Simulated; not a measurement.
# Os8Gd4, PBE: a self-consistent calculation at fixed positions

Program: an electronic-structure code (development build), plane waves with its own PAW datasets. The cell is a crystal's, with a point defect. It was generated, and needn't be a real material.

## Input

Lengths are in Å, energies in eV and positions fractional. Keys for the starting density, mixing and convergence are left out.

```yaml
crystal:
  lattice:
    - [5.3692, -0.012797, -0.047524]
    - [-2.695683, 4.692408, 0.072667]
    - [-0.078966, 0.093831, 8.771047]
  atoms:
    - { symbol: Os, position: [0.97525, 0.97164, 0.006746] }
    - { symbol: Os, position: [0.004463, 0.967125, 0.519406] }
    - { symbol: Gd, position: [0.81596, 0.634077, 0.245418] }
    - { symbol: Os, position: [0.175883, 0.790531, 0.754198] }
    - { symbol: Os, position: [0.283982, 0.143978, 0.255529] }
    - { symbol: Os, position: [0.184277, 0.353607, 0.758477] }
    - { symbol: Os, position: [0.886098, 0.162579, 0.270542] }
    - { symbol: Os, position: [0.667841, 0.798405, 0.7645] }
    - { symbol: Os, position: [0.397086, 0.707835, 0.060562] }
    - { symbol: Gd, position: [0.631189, 0.339306, 0.551383] }
    - { symbol: Gd, position: [0.292504, 0.605143, 0.407063] }
    - { symbol: Gd, position: [0.719651, 0.3725, 0.928906] }
kpoints:
  mp_grid: { grid: [4, 4, 2], shift: [0.0, 0.0, 0.0] }
magnetization:
  spin_polarized: false
scf:
  occupations: { method: fermi_dirac }
  lower_state_search: "off"
hamiltonian:
  pseudopotentials: { kind: paw }
  xc: pbe
basis:
  ecutwfc: 420
```

## Result

- Free energy: -128373.0529 eV per cell, -10697.7544 eV per atom (its zero depends on the PAW datasets)
- Energy extrapolated to zero smearing: -128371.6910 eV per cell
- Valence electrons: 200
- k-points at the start of the run: 20
- Spin: not polarised

Electrons near each atom are the smooth valence density's integral over a sphere (radii in Å: Os 1.40, Gd 1.40). The spheres may overlap, only waves up to 11 Å⁻¹ are summed, and the values aren't ionic charges.

| Atom | Electrons |
|---|---|
| Os 1 | 14.96 |
| Os 2 | 14.98 |
| Gd 3 | 16.59 |
| Os 4 | 15.01 |
| Os 5 | 15.33 |
| Os 6 | 14.97 |
| Os 7 | 15.37 |
| Os 8 | 15.02 |
| Os 9 | 14.50 |
| Gd 10 | 16.04 |
| Gd 11 | 16.17 |
| Gd 12 | 16.05 |

Long-wave Fourier components of the smooth valence density, as its integral over the cell times exp(-iG·r), in electrons:

| h k l | d, Å | Re | Im |
|---|---|---|---|
| 0 0 1 | 8.769 | -0.20 | -2.83 |
| 0 1 0 | 4.685 | -2.90 | 7.67 |
| 1 -1 0 | 4.667 | 19.9 | -1.96 |
| 1 0 0 | 4.649 | 15.9 | 1.72 |
| 0 0 2 | 4.384 | -16.1 | 9.93 |
| 0 1 1 | 4.169 | -3.27 | 4.68 |
| 1 -1 -1 | 4.165 | -1.27 | 9.64 |
| 1 0 -1 | 4.116 | -1.75 | 13.6 |
| 1 0 1 | 4.099 | 0.40 | 3.52 |
| 0 1 -1 | 4.097 | 9.27 | 11.7 |
| 1 -1 1 | 4.076 | -2.85 | -0.99 |
| 1 -1 -2 | 3.238 | 2.61 | -0.15 |
| 0 1 2 | 3.235 | 4.34 | -12.8 |
| 1 0 -2 | 3.198 | -9.95 | 4.81 |

This state isn't known to be the ground state.
